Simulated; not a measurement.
# TlKSe2, a composed functional: a self-consistent calculation at fixed positions

Program: an electronic-structure code (development build), plane waves with its own PAW datasets. The cell is a known structure type with other elements put in, at an estimated volume. It was generated, and needn't be a real material.

## Input

Lengths are in Å, energies in eV and positions fractional. Keys for the starting density, mixing and convergence are left out.

```yaml
crystal:
  lattice:
    - [4.208031, 0.0, 0.0]
    - [-2.104015, 3.644266, 0.0]
    - [-2.104015, 1.214752, 7.574835]
  atoms:
    - { symbol: Tl, position: [0.5, 0.5, 0.5] }
    - { symbol: K, position: [0.0, 0.0, 0.0] }
    - { symbol: Se, position: [0.23852, 0.76148, 0.71556] }
    - { symbol: Se, position: [0.76148, 0.23852, 0.28444] }
kpoints:
  mp_grid: { grid: [3, 3, 2], shift: [0, 0, 0] }
magnetization:
  spin_polarized: false
scf:
  occupations: { method: fermi_dirac }
hamiltonian:
  pseudopotentials: { kind: paw }
  xc: { exchange: pbe, correlation: pbe, exx: { coeff: 0.159 } }
basis:
  ecutwfc: 420
```

## Result

The hybrid ran on the mesh above. Its free energy and density were then corrected to a 5×5×3 mesh, by adding the change that a PBE run showed between the two meshes.

- Free energy: -23925.1283 eV per cell, -5981.2821 eV per atom (its zero depends on the PAW datasets)
- Valence electrons: 54
- k-points at the start of the run: 8
- Spin: not polarised

Electrons near each atom are the smooth valence density's integral over a sphere (radii in Å: Tl 1.40, K 1.40, Se 1.40). The spheres may overlap, only waves up to 11 Å⁻¹ are summed, and the values aren't ionic charges.

| Atom | Electrons |
|---|---|
| Tl 1 | 11.08 |
| K 2 | 7.85 |
| Se 3 | 14.96 |
| Se 4 | 14.96 |

Long-wave Fourier components of the smooth valence density, as its integral over the cell times exp(-iG·r), in electrons:

| h k l | d, Å | Re | Im |
|---|---|---|---|
| 0 0 1 | 7.575 | -10.0 | 0.00 |
| 0 0 2 | 3.787 | -8.16 | 0.00 |
| 0 1 0 | 3.598 | -0.55 | 0.00 |
| 1 0 0 | 3.598 | -0.55 | 0.00 |
| 1 -1 -1 | 3.598 | -0.55 | 0.00 |
| 0 1 1 | 3.470 | -10.0 | 0.00 |
| 1 0 -1 | 3.470 | -10.0 | 0.00 |
| 1 -1 0 | 3.470 | -10.0 | 0.00 |
| 1 0 1 | 3.067 | 33.4 | 0.00 |
| 0 1 -1 | 3.067 | 33.4 | 0.00 |
| 1 -1 -2 | 3.067 | 33.4 | 0.00 |
| 0 1 2 | 2.843 | 5.71 | 0.00 |
| 1 0 -2 | 2.843 | 5.71 | 0.00 |
| 1 -1 1 | 2.843 | 5.71 | 0.00 |

This state isn't known to be the ground state.
